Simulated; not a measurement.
# Au7K4Ge2, a composed functional: a self-consistent calculation at fixed positions

Program: an electronic-structure code (development build), plane waves with its own PAW datasets. The cell is disordered. It was generated, and needn't be a real material.

## Input

Lengths are in Å, energies in eV and positions fractional. Keys for the starting density, mixing and convergence are left out.

```yaml
crystal:
  lattice:
    - [7.615795, -0.141767, -0.675586]
    - [0.48061, 6.959851, -0.339331]
    - [0.475923, -0.433469, 6.767129]
  atoms:
    - { symbol: Au, position: [0.902832, 0.632887, 0.060133] }
    - { symbol: K, position: [0.95921, 0.403194, 0.448121] }
    - { symbol: K, position: [0.476828, 0.310356, 0.510226] }
    - { symbol: Au, position: [0.629845, 0.681891, 0.357273] }
    - { symbol: Au, position: [0.873253, 0.960495, 0.366999] }
    - { symbol: Au, position: [0.350838, 0.231031, 0.058052] }
    - { symbol: Au, position: [0.538426, 0.542893, 0.97212] }
    - { symbol: Au, position: [0.195459, 0.505047, 0.832983] }
    - { symbol: Au, position: [0.81464, 0.278934, 0.868684] }
    - { symbol: Ge, position: [0.007005, 0.947744, 0.870449] }
    - { symbol: Ge, position: [0.6569, 0.920883, 0.052912] }
    - { symbol: K, position: [0.386559, 0.871433, 0.712679] }
    - { symbol: K, position: [0.254511, 0.830257, 0.206682] }
kpoints:
  mp_grid: { grid: [3, 3, 3], shift: [0.5, 0.5, 0.5] }
magnetization:
  spin_polarized: false
scf:
  occupations: { method: fermi_dirac }
  lower_state_search: "off"
hamiltonian:
  pseudopotentials: { kind: paw }
  xc: { exchange: slater, correlation: none }
basis:
  ecutwfc: 420
```

## Result

- Free energy: -102572.2323 eV per cell, -7890.1717 eV per atom (its zero depends on the PAW datasets)
- Energy extrapolated to zero smearing: -102572.1529 eV per cell
- Valence electrons: 197
- k-points at the start of the run: 14
- Spin: not polarised

Electrons near each atom are the smooth valence density's integral over a sphere (radii in Å: Au 1.40, K 1.40, Ge 1.40). The spheres may overlap, only waves up to 11 Å⁻¹ are summed, and the values aren't ionic charges.

| Atom | Electrons |
|---|---|
| Au 1 | 17.81 |
| K 2 | 7.84 |
| K 3 | 7.84 |
| Au 4 | 17.80 |
| Au 5 | 17.71 |
| Au 6 | 17.71 |
| Au 7 | 17.79 |
| Au 8 | 17.75 |
| Au 9 | 17.70 |
| Ge 10 | 12.54 |
| Ge 11 | 12.67 |
| K 12 | 7.90 |
| K 13 | 7.91 |

Long-wave Fourier components of the smooth valence density, as the integral over the cell of the density times exp(-iG·r), in electrons:

| h k l | d, Å | Re | Im |
|---|---|---|---|
| 1 0 0 | 7.635 | -0.56 | 23.0 |
| 0 1 0 | 6.935 | -13.7 | 14.8 |
| 0 0 1 | 6.758 | 53.0 | -4.84 |
| 1 1 0 | 5.274 | -1.32 | 8.88 |
| 0 1 -1 | 5.120 | -36.0 | 10.8 |
| 1 0 -1 | 5.089 | -21.8 | -13.5 |
| 1 0 1 | 5.032 | 17.7 | 3.90 |
| 1 -1 0 | 5.004 | 26.6 | 7.02 |
| 0 1 1 | 4.602 | 8.38 | -16.1 |
| 1 1 -1 | 4.349 | -4.36 | -12.8 |
| 1 -1 1 | 4.162 | -7.80 | -37.7 |
| 1 1 1 | 3.990 | -7.72 | 32.4 |
| 1 -1 -1 | 3.894 | 11.1 | 14.5 |
| 2 0 0 | 3.818 | 4.00 | 21.2 |

This state isn't known to be the ground state.
